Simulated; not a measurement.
# Cu8Zn4Sn4S16, a composed functional: a self-consistent calculation at fixed positions

Program: an electronic-structure code (development build), plane waves with its own PAW datasets. The cell is a slab in vacuum. It was generated, and needn't be a real material.

## Input

Lengths are in Å, energies in eV and positions fractional. Keys for the starting density, mixing and convergence are left out.

```yaml
crystal:
  lattice:
    - [5.342802, 0.0, 0.0]
    - [-2.706356, -6.196071, 0.0]
    - [0.0, 0.0, 35.9418716]
  atoms:
    - { symbol: Cu, position: [0.986369, 0.074126, 0.24928775] }
    - { symbol: Cu, position: [0.126318, 0.533924, 0.38565266] }
    - { symbol: Cu, position: [0.227956, 0.970063, 0.52138509] }
    - { symbol: Cu, position: [0.32717, 0.405476, 0.66422563] }
    - { symbol: Cu, position: [0.298098, 0.687971, 0.28667365] }
    - { symbol: Cu, position: [0.406565, 0.127922, 0.41788821] }
    - { symbol: Cu, position: [0.515436, 0.561801, 0.55697459] }
    - { symbol: Cu, position: [0.604059, 0.982906, 0.69619873] }
    - { symbol: Zn, position: [0.857619, 0.927878, 0.35330056] }
    - { symbol: Zn, position: [0.941001, 0.338549, 0.48669214] }
    - { symbol: Zn, position: [0.057487, 0.80579, 0.62605076] }
    - { symbol: Zn, position: [0.157232, 0.236189, 0.76350703] }
    - { symbol: Sn, position: [0.579576, 0.308278, 0.32152308] }
    - { symbol: Sn, position: [0.733496, 0.742944, 0.44979039] }
    - { symbol: Sn, position: [0.800458, 0.182376, 0.59086144] }
    - { symbol: Sn, position: [0.905527, 0.635934, 0.72598828] }
    - { symbol: S, position: [0.121272, 0.778658, 0.23649297] }
    - { symbol: S, position: [0.222744, 0.212239, 0.37144783] }
    - { symbol: S, position: [0.321069, 0.639793, 0.50905896] }
    - { symbol: S, position: [0.426082, 0.108684, 0.6451117] }
    - { symbol: S, position: [0.409655, 0.400671, 0.26857773] }
    - { symbol: S, position: [0.514014, 0.852709, 0.40243145] }
    - { symbol: S, position: [0.633108, 0.262058, 0.54072315] }
    - { symbol: S, position: [0.713332, 0.723836, 0.67706279] }
    - { symbol: S, position: [0.687149, 0.998358, 0.30511841] }
    - { symbol: S, position: [0.82667, 0.439891, 0.43795493] }
    - { symbol: S, position: [0.887274, 0.852059, 0.57442417] }
    - { symbol: S, position: [0.027043, 0.310279, 0.71004738] }
    - { symbol: S, position: [0.963916, 0.607268, 0.33795954] }
    - { symbol: S, position: [0.073328, 0.042274, 0.47332682] }
    - { symbol: S, position: [0.167615, 0.496, 0.60441423] }
    - { symbol: S, position: [0.252805, 0.923661, 0.74493349] }
kpoints:
  mp_grid: { grid: [4, 3, 1], shift: [0.0, 0.0, 0.0] }
magnetization:
  spin_polarized: false
scf:
  occupations: { method: gaussian, width: 0.0612 }
  lower_state_search: "off"
hamiltonian:
  pseudopotentials: { kind: paw }
  xc:
    exchange: { pbe: { weight: 1.0, kappa: 1.22, mu: 0.2664 } }
    correlation: lda
efield:
  axis: 3
  dipole_correction: true
  amplitude: -0.033
basis:
  ecutwfc: 420
```

## Result

- Free energy: -106376.9983 eV per cell, -3324.2812 eV per atom (its zero depends on the PAW datasets)
- Energy extrapolated to zero smearing: -106376.9772 eV per cell
- Valence electrons: 352
- k-points at the start of the run: 7
- Spin: not polarised

Electrons near each atom are the smooth valence density's integral over a sphere (radii in Å: Cu 1.40, Zn 1.40, Sn 1.40, S 1.32). The spheres may overlap, only waves up to 11 Å⁻¹ are summed, and the values aren't ionic charges.

| Atom | Electrons |
|---|---|
| Cu 1 | 18.11 |
| Cu 2 | 18.80 |
| Cu 3 | 18.73 |
| Cu 4 | 18.63 |
| Cu 5 | 18.58 |
| Cu 6 | 18.76 |
| Cu 7 | 18.74 |
| Cu 8 | 18.60 |
| Zn 9 | 11.64 |
| Zn 10 | 11.59 |
| Zn 11 | 11.48 |
| Zn 12 | 11.14 |
| Sn 13 | 12.46 |
| Sn 14 | 12.46 |
| Sn 15 | 12.52 |
| Sn 16 | 12.56 |
| S 17 | 5.15 |
| S 18 | 5.63 |
| S 19 | 5.42 |
| S 20 | 5.42 |
| S 21 | 5.40 |
| S 22 | 5.56 |
| S 23 | 5.66 |
| S 24 | 5.68 |
| S 25 | 5.58 |
| S 26 | 5.69 |
| S 27 | 5.56 |
| S 28 | 5.53 |
| S 29 | 5.69 |
| S 30 | 5.72 |
| S 31 | 5.53 |
| S 32 | 5.53 |

Long-wave Fourier components of the smooth valence density, as its integral over the cell times exp(-iG·r), in electrons:

| h k l | d, Å | Re | Im |
|---|---|---|---|
| 0 0 1 | 35.942 | -203 | -5.14 |
| 0 0 2 | 17.971 | -30.3 | 2.32 |
| 0 0 3 | 11.981 | 64.2 | -0.38 |
| 0 0 4 | 8.986 | 25.3 | 4.91 |
| 0 0 5 | 7.188 | -31.0 | -0.91 |
| 0 1 0 | 6.196 | 11.1 | -1.12 |
| 0 1 1 | 6.106 | 8.17 | -5.39 |
| 0 1 -1 | 6.106 | -6.62 | 4.37 |
| 0 0 6 | 5.990 | -26.5 | -20.6 |
| 0 1 2 | 5.858 | -6.19 | -2.06 |
| 0 1 -2 | 5.858 | -11.0 | 0.28 |
| 0 1 3 | 5.504 | -21.3 | 4.73 |
| 0 1 -3 | 5.504 | 0.06 | 4.00 |
| 0 0 7 | 5.135 | 27.3 | 36.9 |

This state isn't known to be the ground state.
